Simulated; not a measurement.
# V2F4, PBE: a self-consistent calculation at fixed positions

Program: an electronic-structure code (development build), plane waves with its own PAW datasets. The cell is a known structure type with other elements put in, at an estimated volume. It was generated, and needn't be a real material.

## Input

Lengths are in Å, energies in eV and positions fractional. Keys for the starting density, mixing and convergence are left out.

```yaml
crystal:
  lattice:
    - [4.93283324, 0.0, 0.0]
    - [0.0, 4.93283324, 0.0]
    - [0.0, 0.0, 3.2426062]
  atoms:
    - { symbol: V, position: [0.0, 0.0, 0.0], spin: 2.0 }
    - { symbol: V, position: [0.5, 0.5, 0.5], spin: 2.0 }
    - { symbol: F, position: [0.304, 0.304, 0.0] }
    - { symbol: F, position: [0.696, 0.696, 0.0] }
    - { symbol: F, position: [0.804, 0.196, 0.5] }
    - { symbol: F, position: [0.196, 0.804, 0.5] }
kpoints:
  mp_grid: { grid: [4, 4, 6], shift: [0.5, 0.5, 0.5] }
magnetization:
  spin_polarized: true
scf:
  occupations: { method: fermi_dirac }
hamiltonian:
  pseudopotentials: { kind: paw }
  xc: pbe
basis:
  ecutwfc: 420
```

## Result

- Free energy: -9061.8447 eV per cell, -1510.3074 eV per atom (its zero depends on the PAW datasets)
- Energy extrapolated to zero smearing: -9061.8432 eV per cell
- Valence electrons: 54
- k-points at the start of the run: 9
- Spin: collinear
- Total spin moment of the cell: about 6.0 μB

Electrons near each atom are the smooth valence density's integral over a sphere (radii in Å: V 1.40, F 0.96). The spheres may overlap, only waves up to 11 Å⁻¹ are summed, and the values aren't ionic charges. The spin moments are the program's own, from other spheres that don't overlap.

| Atom | Electrons | Spin moment, μB |
|---|---|---|
| V 1 | 12.10 | 2.29 |
| V 2 | 12.10 | 2.29 |
| F 3 | 6.73 | 0.03 |
| F 4 | 6.73 | 0.03 |
| F 5 | 6.73 | 0.03 |
| F 6 | 6.73 | 0.03 |

Long-wave Fourier components of the smooth valence density, as its integral over the cell times exp(-iG·r), in electrons:

| h k l | d, Å | Re | Im |
|---|---|---|---|
| 1 1 0 | 3.488 | 20.9 | 0.00 |
| 1 -1 0 | 3.488 | 20.9 | 0.00 |
| 0 1 1 | 2.710 | 8.74 | 0.00 |
| 0 1 -1 | 2.710 | 8.74 | 0.00 |
| 1 0 1 | 2.710 | 8.74 | 0.00 |
| 1 0 -1 | 2.710 | 8.74 | 0.00 |
| 0 2 0 | 2.466 | -0.52 | 0.00 |
| 2 0 0 | 2.466 | -0.52 | 0.00 |
| 1 1 1 | 2.375 | -16.7 | 0.00 |
| 1 1 -1 | 2.375 | -16.7 | 0.00 |
| 1 -1 1 | 2.375 | 16.7 | 0.00 |
| 1 -1 -1 | 2.375 | 16.7 | 0.00 |
| 1 2 0 | 2.206 | 10.4 | 0.00 |
| 1 -2 0 | 2.206 | -10.4 | 0.00 |

This state isn't known to be the ground state.
